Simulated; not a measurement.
# O2Pa2Br6, PBE: a self-consistent calculation at fixed positions

Program: an electronic-structure code (development build), plane waves with its own PAW datasets. The cell is strained, with displaced atoms. It was generated, and needn't be a real material.

## Input

Lengths are in Å, energies in eV and positions fractional. Keys for the starting density, mixing and convergence are left out.

```yaml
crystal:
  lattice:
    - [0.000655, 3.795665, -0.00037]
    - [8.291426, -1.896401, 0.000888]
    - [3.674021, 0.001451, -8.380795]
  atoms:
    - { symbol: O, position: [0.741911, 0.48949, 0.586609] }
    - { symbol: O, position: [0.269723, 0.54029, 0.414427] }
    - { symbol: Pa, position: [0.179054, 0.389599, 0.681644] }
    - { symbol: Pa, position: [0.816965, 0.61081, 0.329847] }
    - { symbol: Br, position: [0.31193, 0.658892, 0.753633] }
    - { symbol: Br, position: [0.676851, 0.338578, 0.26453] }
    - { symbol: Br, position: [0.61558, 0.234365, 0.931804] }
    - { symbol: Br, position: [0.367999, 0.770475, 0.058183] }
    - { symbol: Br, position: [0.997125, 0.08654, 0.658821] }
    - { symbol: Br, position: [0.945505, 0.914099, 0.340468] }
kpoints:
  mp_grid: { grid: [5, 3, 2], shift: [0.0, 0.0, 0.5] }
magnetization:
  spin_polarized: false
scf:
  occupations: { method: fermi_dirac }
  lower_state_search: "off"
hamiltonian:
  pseudopotentials: { kind: paw }
  xc: pbe
basis:
  ecutwfc: 420
```

## Result

- Free energy: -45143.7019 eV per cell, -4514.3702 eV per atom (its zero depends on the PAW datasets)
- Energy extrapolated to zero smearing: -45143.7018 eV per cell
- Valence electrons: 80
- k-points at the start of the run: 15
- Spin: not polarised

Electrons near each atom are the smooth valence density's integral over a sphere (radii in Å: O 0.95, Pa 1.40, Br 1.40). The spheres may overlap, only waves up to 11 Å⁻¹ are summed, and the values aren't ionic charges.

| Atom | Electrons |
|---|---|
| O 1 | 5.90 |
| O 2 | 5.94 |
| Pa 3 | 10.04 |
| Pa 4 | 10.21 |
| Br 5 | 6.15 |
| Br 6 | 6.17 |
| Br 7 | 6.13 |
| Br 8 | 6.09 |
| Br 9 | 6.13 |
| Br 10 | 6.17 |

Long-wave Fourier components of the smooth valence density, as its integral over the cell times exp(-iG·r), in electrons:

| h k l | d, Å | Re | Im |
|---|---|---|---|
| 0 0 1 | 8.381 | -15.5 | 0.72 |
| 0 1 0 | 7.594 | -22.4 | 1.04 |
| 0 1 1 | 7.262 | 25.4 | -1.13 |
| 0 1 -1 | 4.757 | 1.20 | -0.11 |
| 0 1 2 | 4.515 | -1.91 | 0.49 |
| 0 0 2 | 4.191 | -10.3 | 1.99 |
| 0 2 1 | 4.139 | -18.2 | 2.14 |
| 0 2 0 | 3.797 | 4.29 | -1.60 |
| 1 0 0 | 3.683 | 3.35 | 1.09 |
| 1 -1 0 | 3.682 | -0.65 | 0.77 |
| 0 2 2 | 3.631 | 6.49 | -2.38 |
| 1 0 1 | 3.499 | 0.29 | -1.26 |
| 1 -1 -1 | 3.499 | 2.39 | 0.23 |
| 1 -1 1 | 3.257 | -18.9 | -0.59 |

This state isn't known to be the ground state.
